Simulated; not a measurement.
# Tm4InSi4Ni2, a composed functional: a self-consistent calculation at fixed positions

Program: an electronic-structure code (development build), plane waves with its own PAW datasets. The cell is a known structure type with other elements put in, then strained and with its atoms displaced. It was generated, and needn't be a real material.

## Input

Lengths are in Å, energies in eV and positions fractional. Keys for the starting density, mixing and convergence are left out.

```yaml
crystal:
  lattice:
    - [0.033307, 4.162748, 0.030603]
    - [7.543765, -2.020527, -0.084899]
    - [2.248987, -0.030661, -6.471955]
  atoms:
    - { symbol: Tm, position: [0.47137, 0.84975, 0.389441] }
    - { symbol: Tm, position: [0.55073, 0.170968, 0.613699] }
    - { symbol: Tm, position: [0.298891, 0.682309, 0.953738] }
    - { symbol: Tm, position: [0.6996, 0.27468, 0.053216] }
    - { symbol: In, position: [0.032714, 0.996346, 0.980289] }
    - { symbol: Si, position: [0.221084, 0.386671, 0.711512] }
    - { symbol: Si, position: [0.775175, 0.593496, 0.25878] }
    - { symbol: Si, position: [0.134646, 0.175129, 0.337747] }
    - { symbol: Si, position: [0.951838, 0.878927, 0.624579] }
    - { symbol: Ni, position: [0.237153, 0.400277, 0.372734] }
    - { symbol: Ni, position: [0.756465, 0.547137, 0.65613] }
kpoints:
  mp_grid: { grid: [5, 3, 3], shift: [0.0, 0.0, 0.5] }
magnetization:
  spin_polarized: false
scf:
  occupations: { method: fermi_dirac, width: 0.016 }
  lower_state_search: "off"
hamiltonian:
  pseudopotentials: { kind: paw }
  xc:
    exchange: { pbe: { weight: 1.0, kappa: 0.643, mu: 0.131 } }
    correlation: { pbe: { weight: 1.0, beta: 0.0889 } }
basis:
  ecutwfc: 420
```

## Result

- Free energy: -70703.0153 eV per cell, -6427.5468 eV per atom (its zero depends on the PAW datasets)
- Energy extrapolated to zero smearing: -70702.9855 eV per cell
- Valence electrons: 157
- k-points at the start of the run: 23
- Spin: not polarised

Electrons near each atom are the smooth valence density's integral over a sphere (radii in Å: Tm 1.40, In 1.40, Si 1.40, Ni 1.38). The spheres may overlap, only waves up to 11 Å⁻¹ are summed, and the values aren't ionic charges.

| Atom | Electrons |
|---|---|
| Tm 1 | 20.99 |
| Tm 2 | 21.14 |
| Tm 3 | 20.91 |
| Tm 4 | 21.00 |
| In 5 | 11.57 |
| Si 6 | 3.55 |
| Si 7 | 3.28 |
| Si 8 | 4.69 |
| Si 9 | 3.51 |
| Ni 10 | 18.37 |
| Ni 11 | 17.73 |

Long-wave Fourier components of the smooth valence density, as its integral over the cell times exp(-iG·r), in electrons:

| h k l | d, Å | Re | Im |
|---|---|---|---|
| 0 1 0 | 7.118 | -9.30 | -8.86 |
| 0 0 1 | 6.450 | -6.75 | 2.25 |
| 0 1 1 | 5.863 | -0.83 | 0.08 |
| 0 1 -1 | 4.136 | 1.39 | 8.02 |
| 1 0 0 | 4.017 | -31.5 | -0.39 |
| 1 -1 0 | 3.973 | -29.5 | -0.35 |
| 0 2 1 | 3.685 | 20.8 | -6.99 |
| 1 -1 -1 | 3.560 | -37.5 | 1.09 |
| 0 2 0 | 3.559 | -17.3 | 0.83 |
| 1 0 1 | 3.540 | 4.75 | 0.19 |
| 0 1 2 | 3.400 | -22.1 | 2.24 |
| 1 0 -1 | 3.293 | 36.0 | -2.17 |
| 1 -1 1 | 3.230 | 19.3 | 0.20 |
| 0 0 2 | 3.225 | 30.9 | 1.12 |

This state isn't known to be the ground state.
